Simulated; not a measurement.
# MoYBa2O6, r2SCAN: a self-consistent calculation at fixed positions

Program: an electronic-structure code (development build), plane waves with its own PAW datasets. The cell is a known structure type with other elements put in, at an estimated volume. It was generated, and needn't be a real material.

## Input

Lengths are in Å, energies in eV and positions fractional. Keys for the starting density, mixing and convergence are left out.

```yaml
crystal:
  lattice:
    - [0.0, 4.24006338, 4.24006338]
    - [4.24006338, 0.0, 4.24006338]
    - [4.24006338, 4.24006338, 0.0]
  symmetry: { detect: false, time_reversal: true }
  atoms:
    - { symbol: Mo, position: [0.0, 0.0, 0.0], spin: 1.0 }
    - { symbol: "Y", position: [0.5, 0.5, 0.5] }
    - { symbol: Ba, position: [0.25, 0.25, 0.25] }
    - { symbol: Ba, position: [0.75, 0.75, 0.75] }
    - { symbol: O, position: [0.762967767, 0.237032233, 0.237032233] }
    - { symbol: O, position: [0.237032233, 0.762967767, 0.762967767] }
    - { symbol: O, position: [0.237032233, 0.762967767, 0.237032233] }
    - { symbol: O, position: [0.762967767, 0.237032233, 0.762967767] }
    - { symbol: O, position: [0.237032233, 0.237032233, 0.762967767] }
    - { symbol: O, position: [0.762967767, 0.762967767, 0.237032233] }
kpoints:
  mp_grid: { grid: [4, 4, 4], shift: [0.0, 0.0, 0.0] }
magnetization:
  spin_polarized: true
scf:
  occupations: { method: gaussian, width: 0.0179 }
hamiltonian:
  pseudopotentials: { kind: paw }
  xc: r2scan
basis:
  ecutwfc: 500
```

## Result

- Free energy: -24182.7784 eV per cell, -2418.2778 eV per atom (its zero depends on the PAW datasets)
- Energy extrapolated to zero smearing: -24182.7778 eV per cell
- Valence electrons: 81
- k-points at the start of the run: 36
- Spin: collinear
- Total spin moment of the cell: about 1.0 μB

Electrons near each atom are the smooth valence density's integral over a sphere (radii in Å: Mo 1.40, Y 1.40, Ba 1.40, O 0.95). The spheres may overlap, only waves up to 11 Å⁻¹ are summed, and the values aren't ionic charges. The spin moments are the program's own, from other spheres that don't overlap.

| Atom | Electrons | Spin moment, μB |
|---|---|---|
| Mo 1 | 13.04 | 0.56 |
| Y 2 | 9.16 | 0.02 |
| Ba 3 | 7.34 | 0.01 |
| Ba 4 | 7.34 | 0.01 |
| O 5 | 5.72 | -0.01 |
| O 6 | 5.72 | -0.01 |
| O 7 | 5.72 | -0.01 |
| O 8 | 5.72 | -0.01 |
| O 9 | 5.72 | -0.01 |
| O 10 | 5.72 | -0.01 |

Long-wave Fourier components of the smooth valence density, as its integral over the cell times exp(-iG·r), in electrons:

| h k l | d, Å | Re | Im |
|---|---|---|---|
| 0 0 1 | 4.896 | 5.43 | 0.00 |
| 0 1 0 | 4.896 | 5.43 | 0.00 |
| 1 0 0 | 4.896 | 5.43 | 0.00 |
| 1 1 1 | 4.896 | 5.43 | 0.00 |
| 0 1 1 | 4.240 | 16.8 | 0.00 |
| 1 0 1 | 4.240 | 16.8 | 0.00 |
| 1 1 0 | 4.240 | 16.8 | 0.00 |
| 0 1 -1 | 2.998 | 10.7 | 0.00 |
| 1 0 -1 | 2.998 | 10.7 | 0.00 |
| 1 1 2 | 2.998 | 10.7 | 0.00 |
| 1 2 1 | 2.998 | 10.7 | 0.00 |
| 1 -1 0 | 2.998 | 10.7 | 0.00 |
| 2 1 1 | 2.998 | 10.7 | 0.00 |
| 0 1 2 | 2.557 | 1.27 | 0.00 |

This state isn't known to be the ground state.
